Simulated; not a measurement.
# Pt6Cd4As2, a composed functional: a self-consistent calculation at fixed positions

Program: an electronic-structure code (development build), plane waves with its own PAW datasets. The cell is a known structure type with other elements put in, at an estimated volume, with no exact symmetry. It was generated, and needn't be a real material.

## Input

Lengths are in Å, energies in eV and positions fractional. Keys for the starting density, mixing and convergence are left out.

```yaml
crystal:
  lattice:
    - [5.82561257, 3.25168236, 0.03792821]
    - [5.93573884, -3.44200133, 0.02443243]
    - [-0.03054685, -0.01142564, -5.68530719]
  atoms:
    - { symbol: Pt, position: [0.946691, 0.050362, 0.9793] }
    - { symbol: Pt, position: [0.056758, 0.942868, 0.46184] }
    - { symbol: Cd, position: [0.659065, 0.987116, 0.696474] }
    - { symbol: Cd, position: [0.349508, 0.00753, 0.183292] }
    - { symbol: Cd, position: [0.023496, 0.349777, 0.688493] }
    - { symbol: Cd, position: [0.979675, 0.657638, 0.198058] }
    - { symbol: As, position: [0.29876, 0.702448, 0.785471] }
    - { symbol: As, position: [0.699605, 0.301875, 0.298807] }
    - { symbol: Pt, position: [0.421305, 0.343735, 0.01741] }
    - { symbol: Pt, position: [0.577054, 0.671596, 0.486832] }
    - { symbol: Pt, position: [0.680085, 0.564073, 0.001472] }
    - { symbol: Pt, position: [0.32981, 0.425175, 0.493914] }
kpoints:
  mp_grid: { grid: [3, 3, 3], shift: [0.0, 0.0, 0.5] }
magnetization:
  spin_polarized: false
scf:
  occupations: { method: fermi_dirac }
  lower_state_search: "off"
hamiltonian:
  pseudopotentials: { kind: paw }
  xc: { exchange: { pbe: 0.55, rpw86: 0.45 }, correlation: lda }
basis:
  ecutwfc: 420
```

## Result

- Free energy: -119034.4827 eV per cell, -9919.5402 eV per atom (its zero depends on the PAW datasets)
- Energy extrapolated to zero smearing: -119034.3871 eV per cell
- Valence electrons: 218
- k-points at the start of the run: 14
- Spin: not polarised

Electrons near each atom are the smooth valence density's integral over a sphere (radii in Å: Pt 1.40, Cd 1.40, As 1.40). The spheres may overlap, only waves up to 11 Å⁻¹ are summed, and the values aren't ionic charges.

| Atom | Electrons |
|---|---|
| Pt 1 | 17.09 |
| Pt 2 | 17.11 |
| Cd 3 | 18.82 |
| Cd 4 | 18.86 |
| Cd 5 | 18.85 |
| Cd 6 | 18.92 |
| As 7 | 14.54 |
| As 8 | 14.72 |
| Pt 9 | 17.17 |
| Pt 10 | 17.15 |
| Pt 11 | 17.16 |
| Pt 12 | 17.20 |

Long-wave Fourier components of the smooth valence density, as its integral over the cell times exp(-iG·r), in electrons:

| h k l | d, Å | Re | Im |
|---|---|---|---|
| 0 1 0 | 5.899 | -7.76 | 1.63 |
| 1 1 0 | 5.878 | 14.5 | 1.05 |
| 1 0 0 | 5.735 | -5.21 | 0.13 |
| 0 0 1 | 5.685 | -0.41 | -4.93 |
| 1 1 -1 | 4.109 | 1.21 | 0.92 |
| 0 1 -1 | 4.097 | -0.98 | -7.16 |
| 0 1 1 | 4.090 | 3.53 | -5.41 |
| 1 1 1 | 4.065 | -0.02 | -2.93 |
| 1 0 -1 | 4.056 | 0.64 | 5.23 |
| 1 0 1 | 4.020 | -1.21 | 7.73 |
| 1 2 0 | 3.431 | 20.1 | -0.36 |
| 1 -1 0 | 3.345 | 12.8 | -0.58 |
| 2 1 0 | 3.334 | 15.9 | 0.32 |
| 0 2 0 | 2.949 | 21.3 | 4.39 |

This state isn't known to be the ground state.
